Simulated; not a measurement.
# CaNi2Ge2H2, PBE: a self-consistent calculation at fixed positions

Program: an electronic-structure code (development build), plane waves with its own PAW datasets. The cell is a crystal's, with a point defect. It was generated, and needn't be a real material.

## Input

Lengths are in Å, energies in eV and positions fractional. Keys for the starting density, mixing and convergence are left out.

```yaml
crystal:
  lattice:
    - [3.861501, -0.026418, 0.120153]
    - [-0.026418, 4.24023, -0.015939]
    - [0.233117, -0.030925, 8.187027]
  atoms:
    - { symbol: Ca, position: [0.718833, 0.849472, 0.858915] }
    - { symbol: Ni, position: [0.770437, 0.293893, 0.481628] }
    - { symbol: Ni, position: [0.281682, 0.743698, 0.529724] }
    - { symbol: Ge, position: [0.278738, 0.290475, 0.673533] }
    - { symbol: Ge, position: [0.74115, 0.735066, 0.325188] }
    - { symbol: H, position: [0.680586, 0.286874, 0.983009] }
    - { symbol: H, position: [0.27698, 0.780483, 0.042087] }
kpoints:
  mp_grid: { grid: [5, 4, 3], shift: [0.5, 0.0, 0.5] }
magnetization:
  spin_polarized: false
scf:
  occupations: { method: cold, width: 0.0304 }
  lower_state_search: "off"
hamiltonian:
  pseudopotentials: { kind: paw }
  xc: pbe
total_charge: -1
basis:
  ecutwfc: 420
```

## Result

- Free energy: -22110.6024 eV per cell, -3158.6575 eV per atom (its zero depends on the PAW datasets)
- Energy extrapolated to zero smearing: -22110.6028 eV per cell
- Valence electrons: 77
- k-points at the start of the run: 31
- Spin: not polarised

Electrons near each atom are the smooth valence density's integral over a sphere (radii in Å: Ca 1.40, Ni 1.38, Ge 1.40, H 0.66). The spheres may overlap, only waves up to 11 Å⁻¹ are summed, and the values aren't ionic charges.

| Atom | Electrons |
|---|---|
| Ca 1 | 8.48 |
| Ni 2 | 17.65 |
| Ni 3 | 17.69 |
| Ge 4 | 13.12 |
| Ge 5 | 12.85 |
| H 6 | 0.62 |
| H 7 | 0.60 |

Long-wave Fourier components of the smooth valence density, as its integral over the cell times exp(-iG·r), in electrons:

| h k l | d, Å | Re | Im |
|---|---|---|---|
| 0 0 1 | 8.176 | -38.5 | 7.98 |
| 0 1 0 | 4.240 | -4.67 | 6.50 |
| 0 0 2 | 4.088 | 16.6 | 4.27 |
| 1 0 0 | 3.856 | -5.50 | 6.74 |
| 0 1 -1 | 3.775 | -1.78 | 1.07 |
| 0 1 1 | 3.753 | 19.3 | 4.61 |
| 1 0 1 | 3.571 | 18.6 | 0.67 |
| 1 0 -1 | 3.410 | -16.5 | 6.27 |
| 0 1 -2 | 2.953 | 8.27 | -4.95 |
| 0 1 2 | 2.933 | -14.1 | 2.35 |
| 1 0 2 | 2.892 | -28.6 | 0.74 |
| 1 -1 0 | 2.871 | -5.04 | 5.00 |
| 1 1 0 | 2.835 | 4.07 | -2.67 |
| 1 -1 1 | 2.751 | 13.2 | 2.63 |

This state isn't known to be the ground state.
